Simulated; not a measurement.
# Pb2O4IB, PBE: a self-consistent calculation at fixed positions

Program: an electronic-structure code (development build), plane waves with its own PAW datasets. The cell is a known structure type with other elements put in, then strained and with its atoms displaced. It was generated, and needn't be a real material.

## Input

Lengths are in Å, energies in eV and positions fractional. Keys for the starting density, mixing and convergence are left out.

```yaml
crystal:
  lattice:
    - [3.791349, -0.026264, -0.016679]
    - [-0.026264, 3.816701, 0.028403]
    - [-0.040639, 0.069206, 9.139166]
  atoms:
    - { symbol: Pb, position: [0.434586, 0.538042, 0.740201] }
    - { symbol: Pb, position: [0.509468, 0.460821, 0.267726] }
    - { symbol: O, position: [0.536486, 0.01847, 0.843781] }
    - { symbol: O, position: [0.983044, 0.505717, 0.862006] }
    - { symbol: O, position: [0.488833, 0.015145, 0.140491] }
    - { symbol: O, position: [0.998439, 0.525049, 0.1454] }
    - { symbol: I, position: [0.013726, 0.983156, 0.455587] }
    - { symbol: B, position: [0.02127, 0.994882, 0.007629] }
kpoints:
  mp_grid: { grid: [5, 5, 2], shift: [0.0, 0.0, 0.5] }
magnetization:
  spin_polarized: false
scf:
  occupations: { method: fermi_dirac }
  lower_state_search: "off"
hamiltonian:
  pseudopotentials: { kind: paw }
  xc: pbe
basis:
  ecutwfc: 420
```

## Result

- Free energy: -33740.3324 eV per cell, -4217.5415 eV per atom (its zero depends on the PAW datasets)
- Energy extrapolated to zero smearing: -33740.2809 eV per cell
- Valence electrons: 72
- k-points at the start of the run: 25
- Spin: not polarised

Electrons near each atom are the smooth valence density's integral over a sphere (radii in Å: Pb 1.40, O 0.95, I 1.40, B 1.15). The spheres may overlap, only waves up to 11 Å⁻¹ are summed, and the values aren't ionic charges.

| Atom | Electrons |
|---|---|
| Pb 1 | 12.17 |
| Pb 2 | 12.12 |
| O 3 | 5.53 |
| O 4 | 5.52 |
| O 5 | 5.53 |
| O 6 | 5.52 |
| I 7 | 15.12 |
| B 8 | 1.71 |

Long-wave Fourier components of the smooth valence density, as its integral over the cell times exp(-iG·r), in electrons:

| h k l | d, Å | Re | Im |
|---|---|---|---|
| 0 0 1 | 9.138 | -0.53 | -4.26 |
| 0 0 2 | 4.569 | -12.3 | 7.64 |
| 0 1 0 | 3.816 | -4.23 | 1.17 |
| 1 0 0 | 3.791 | -3.87 | -2.95 |
| 0 1 1 | 3.540 | -11.6 | -3.93 |
| 1 0 -1 | 3.512 | -9.80 | 4.61 |
| 0 1 -1 | 3.503 | -5.21 | 1.80 |
| 1 0 1 | 3.491 | -5.60 | -1.21 |
| 0 0 3 | 3.046 | -18.1 | -8.75 |
| 0 1 2 | 2.951 | 23.3 | 5.09 |
| 1 0 -2 | 2.930 | 25.3 | -3.59 |
| 0 1 -2 | 2.908 | 21.7 | -3.09 |
| 1 0 2 | 2.905 | 21.8 | 5.92 |
| 1 -1 0 | 2.708 | 5.16 | -1.34 |

This state isn't known to be the ground state.
